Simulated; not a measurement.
# Nb2F12Rb4, r2SCAN: a self-consistent calculation at fixed positions

Program: an electronic-structure code (development build), plane waves with its own PAW datasets. The cell is strained, with displaced atoms. It was generated, and needn't be a real material.

## Input

Lengths are in Å, energies in eV and positions fractional. Keys for the starting density, mixing and convergence are left out.

```yaml
crystal:
  lattice:
    - [2.977345, 5.173964, -0.095814]
    - [-3.204383, 5.217558, 4.840908]
    - [3.215679, -5.399054, 5.046822]
  atoms:
    - { symbol: Nb, position: [0.990038, 0.994682, 0.990831] }
    - { symbol: Nb, position: [0.001739, 0.490386, 0.510569] }
    - { symbol: F, position: [0.191937, 0.951659, 0.287704] }
    - { symbol: F, position: [0.148614, 0.428991, 0.744387] }
    - { symbol: F, position: [0.120779, 0.196931, 0.019903] }
    - { symbol: F, position: [0.158767, 0.658853, 0.526848] }
    - { symbol: F, position: [0.70584, 0.181528, 0.027342] }
    - { symbol: F, position: [0.711225, 0.682887, 0.526633] }
    - { symbol: F, position: [0.832567, 0.569337, 0.244375] }
    - { symbol: F, position: [0.83449, 0.062732, 0.758926] }
    - { symbol: F, position: [0.285598, 0.334521, 0.460976] }
    - { symbol: F, position: [0.327087, 0.820614, 0.984304] }
    - { symbol: F, position: [0.812728, 0.327107, 0.486227] }
    - { symbol: F, position: [0.848359, 0.82749, 0.995825] }
    - { symbol: Rb, position: [0.332369, 0.492712, 0.167441] }
    - { symbol: Rb, position: [0.35808, 0.009641, 0.678619] }
    - { symbol: Rb, position: [0.666796, 0.013126, 0.340302] }
    - { symbol: Rb, position: [0.707864, 0.484131, 0.831465] }
kpoints:
  mp_grid: { grid: [4, 3, 3], shift: [0.5, 0.0, 0.0] }
magnetization:
  spin_polarized: false
scf:
  occupations: { method: cold, width: 0.0206 }
  lower_state_search: "off"
hamiltonian:
  pseudopotentials: { kind: paw }
  xc: r2scan
basis:
  ecutwfc: 500
```

## Result

- Free energy: -31976.3998 eV per cell, -1776.4667 eV per atom (its zero depends on the PAW datasets)
- Energy extrapolated to zero smearing: -31976.4006 eV per cell
- Valence electrons: 146
- k-points at the start of the run: 18
- Spin: not polarised

Electrons near each atom are the smooth valence density's integral over a sphere (radii in Å: Nb 1.40, F 0.96, Rb 1.40). The spheres may overlap, only waves up to 11 Å⁻¹ are summed, and the values aren't ionic charges.

| Atom | Electrons |
|---|---|
| Nb 1 | 12.52 |
| Nb 2 | 12.83 |
| F 3 | 6.71 |
| F 4 | 6.83 |
| F 5 | 6.79 |
| F 6 | 6.83 |
| F 7 | 6.81 |
| F 8 | 6.81 |
| F 9 | 6.73 |
| F 10 | 6.83 |
| F 11 | 6.83 |
| F 12 | 6.75 |
| F 13 | 6.79 |
| F 14 | 6.83 |
| Rb 15 | 7.44 |
| Rb 16 | 7.45 |
| Rb 17 | 7.45 |
| Rb 18 | 7.45 |

Long-wave Fourier components of the smooth valence density, as its integral over the cell times exp(-iG·r), in electrons:

| h k l | d, Å | Re | Im |
|---|---|---|---|
| 0 0 1 | 7.383 | -0.85 | 0.66 |
| 0 1 0 | 7.236 | -1.39 | -3.45 |
| 0 1 -1 | 5.429 | 24.9 | 0.14 |
| 1 1 -1 | 5.235 | 26.5 | 0.26 |
| 1 0 0 | 5.224 | 26.9 | 3.50 |
| 1 0 -1 | 5.181 | 3.30 | -0.33 |
| 1 1 0 | 5.039 | -3.42 | -0.61 |
| 0 1 1 | 4.941 | 32.2 | -0.05 |
| 1 1 -2 | 3.772 | 1.13 | -2.28 |
| 1 -1 0 | 3.725 | -3.97 | 3.23 |
| 1 0 1 | 3.709 | -0.58 | 5.46 |
| 0 0 2 | 3.692 | 27.5 | 0.99 |
| 1 2 -1 | 3.678 | 3.86 | 3.48 |
| 1 0 -2 | 3.662 | 24.9 | 2.06 |

This state isn't known to be the ground state.
